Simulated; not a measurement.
# YF6Ba, a composed functional: a self-consistent calculation at fixed positions

Program: an electronic-structure code (development build), plane waves with its own PAW datasets. The cell is a known structure type with other elements put in, at an estimated volume. It was generated, and needn't be a real material.

## Input

Lengths are in Å, energies in eV and positions fractional. Keys for the starting density, mixing and convergence are left out.

```yaml
crystal:
  lattice:
    - [3.824576, 2.208124, 2.51045]
    - [-3.824576, 2.208124, 2.51045]
    - [0.0, -4.416238, 2.51045]
  atoms:
    - { symbol: "Y", position: [0.0, 0.0, 0.0] }
    - { symbol: F, position: [0.2369, 0.3236, 0.9315] }
    - { symbol: F, position: [0.9315, 0.2369, 0.3236] }
    - { symbol: F, position: [0.3236, 0.9315, 0.2369] }
    - { symbol: F, position: [0.7631, 0.6764, 0.0685] }
    - { symbol: F, position: [0.0685, 0.7631, 0.6764] }
    - { symbol: F, position: [0.6764, 0.0685, 0.7631] }
    - { symbol: Ba, position: [0.5, 0.5001, 0.5] }
kpoints:
  mp_grid: { grid: [4, 4, 4], shift: [0.5, 0.5, 0.5] }
magnetization:
  spin_polarized: false
scf:
  occupations: { method: fermi_dirac }
  lower_state_search: "off"
hamiltonian:
  pseudopotentials: { kind: paw }
  xc:
    exchange: { pbe: { weight: 1.0, kappa: 0.505, mu: 0.1166 } }
    correlation: { pbe: { weight: 1.0, beta: 0.0312 } }
basis:
  ecutwfc: 420
```

## Result

- Free energy: -14469.2588 eV per cell, -1808.6574 eV per atom (its zero depends on the PAW datasets)
- Energy extrapolated to zero smearing: -14469.1155 eV per cell
- Valence electrons: 63
- k-points at the start of the run: 32
- Spin: not polarised

Electrons near each atom are the smooth valence density's integral over a sphere (radii in Å: Y 1.40, F 0.96, Ba 1.40). The spheres may overlap, only waves up to 11 Å⁻¹ are summed, and the values aren't ionic charges.

| Atom | Electrons |
|---|---|
| Y 1 | 9.94 |
| F 2 | 6.67 |
| F 3 | 6.67 |
| F 4 | 6.67 |
| F 5 | 6.67 |
| F 6 | 6.67 |
| F 7 | 6.67 |
| Ba 8 | 7.25 |

Long-wave Fourier components of the smooth valence density, as its integral over the cell times exp(-iG·r), in electrons:

| h k l | d, Å | Re | Im |
|---|---|---|---|
| 0 1 0 | 4.974 | 8.69 | 0.00 |
| 1 0 0 | 4.974 | 8.69 | 0.00 |
| 0 0 1 | 4.974 | 8.69 | 0.00 |
| 0 1 -1 | 3.825 | 8.33 | 0.00 |
| 1 0 -1 | 3.825 | 8.33 | 0.00 |
| 1 -1 0 | 3.825 | 8.33 | 0.00 |
| 1 1 0 | 3.274 | 4.39 | 0.00 |
| 0 1 1 | 3.274 | 4.39 | 0.00 |
| 1 0 1 | 3.274 | 4.39 | 0.00 |
| 1 1 -1 | 3.032 | 11.4 | 0.00 |
| 1 -1 1 | 3.032 | 11.4 | 0.00 |
| 1 -1 -1 | 3.032 | 11.4 | 0.00 |
| 1 1 1 | 2.510 | -27.4 | 0.00 |
| 0 2 0 | 2.487 | -2.60 | 0.00 |

This state isn't known to be the ground state.
